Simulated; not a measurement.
# B10Lu5, revPBE: a self-consistent calculation at fixed positions

Program: an electronic-structure code (development build), plane waves with its own PAW datasets. The cell is a slab in vacuum. It was generated, and needn't be a real material.

## Input

Lengths are in Å, energies in eV and positions fractional. Keys for the starting density, mixing and convergence are left out.

```yaml
crystal:
  lattice:
    - [3.321907, 0.0, 0.0]
    - [-1.587452, 4.643042, 0.0]
    - [0.0, 0.0, 26.91344337]
  atoms:
    - { symbol: B, position: [0.088014, 0.765924, 0.34168658] }
    - { symbol: B, position: [0.75769, 0.157277, 0.42106862] }
    - { symbol: B, position: [0.410976, 0.530481, 0.51431763] }
    - { symbol: B, position: [0.100586, 0.923603, 0.59316417] }
    - { symbol: B, position: [0.764561, 0.298441, 0.68417271] }
    - { symbol: B, position: [0.527816, 0.603153, 0.3158273] }
    - { symbol: B, position: [0.208293, 0.034518, 0.40263969] }
    - { symbol: B, position: [0.8476, 0.388663, 0.48922561] }
    - { symbol: B, position: [0.584748, 0.791256, 0.57082919] }
    - { symbol: B, position: [0.256547, 0.200811, 0.65201997] }
    - { symbol: Lu, position: [0.825765, 0.213672, 0.32947157] }
    - { symbol: Lu, position: [0.530403, 0.599679, 0.41660284] }
    - { symbol: Lu, position: [0.189002, 0.98562, 0.50070441] }
    - { symbol: Lu, position: [0.837372, 0.351872, 0.57971834] }
    - { symbol: Lu, position: [0.478953, 0.744092, 0.66710562] }
kpoints:
  mp_grid: { grid: [6, 4, 1], shift: [0.0, 0.0, 0.0] }
magnetization:
  spin_polarized: false
scf:
  occupations: { method: fermi_dirac }
  lower_state_search: "off"
hamiltonian:
  pseudopotentials: { kind: paw }
  xc: revpbe
efield:
  axis: 3
  dipole_correction: true
  amplitude: 0.154
basis:
  ecutwfc: 420
```

## Result

- Free energy: -75276.9089 eV per cell, -5018.4606 eV per atom (its zero depends on the PAW datasets)
- Energy extrapolated to zero smearing: -75276.8184 eV per cell
- Valence electrons: 155
- k-points at the start of the run: 14
- Spin: not polarised

Electrons near each atom are the smooth valence density's integral over a sphere (radii in Å: B 1.15, Lu 1.40). The spheres may overlap, only waves up to 11 Å⁻¹ are summed, and the values aren't ionic charges.

| Atom | Electrons |
|---|---|
| B 1 | 2.77 |
| B 2 | 2.99 |
| B 3 | 2.97 |
| B 4 | 3.00 |
| B 5 | 2.63 |
| B 6 | 2.67 |
| B 7 | 2.98 |
| B 8 | 2.94 |
| B 9 | 3.02 |
| B 10 | 2.84 |
| Lu 11 | 23.05 |
| Lu 12 | 23.11 |
| Lu 13 | 23.19 |
| Lu 14 | 23.22 |
| Lu 15 | 22.97 |

Long-wave Fourier components of the smooth valence density, as the integral over the cell of the density times exp(-iG·r), in electrons:

| h k l | d, Å | Re | Im |
|---|---|---|---|
| 0 0 1 | 26.913 | -114 | -0.88 |
| 0 0 2 | 13.457 | 29.4 | -0.15 |
| 0 0 3 | 8.971 | 27.6 | 2.31 |
| 0 0 4 | 6.728 | -23.5 | -3.23 |
| 0 0 5 | 5.383 | -10.8 | 2.26 |
| 0 1 0 | 4.643 | -4.37 | -3.08 |
| 0 1 1 | 4.575 | -15.3 | 0.78 |
| 0 1 -1 | 4.575 | 19.8 | 3.61 |
| 0 0 6 | 4.486 | 23.9 | -1.49 |
| 0 1 2 | 4.389 | 12.2 | -0.59 |
| 0 1 -2 | 4.389 | -4.90 | -0.63 |
| 0 1 3 | 4.123 | 10.9 | 3.64 |
| 0 1 -3 | 4.123 | -36.5 | -3.78 |
| 0 0 7 | 3.845 | -0.75 | 2.88 |

This state isn't known to be the ground state.
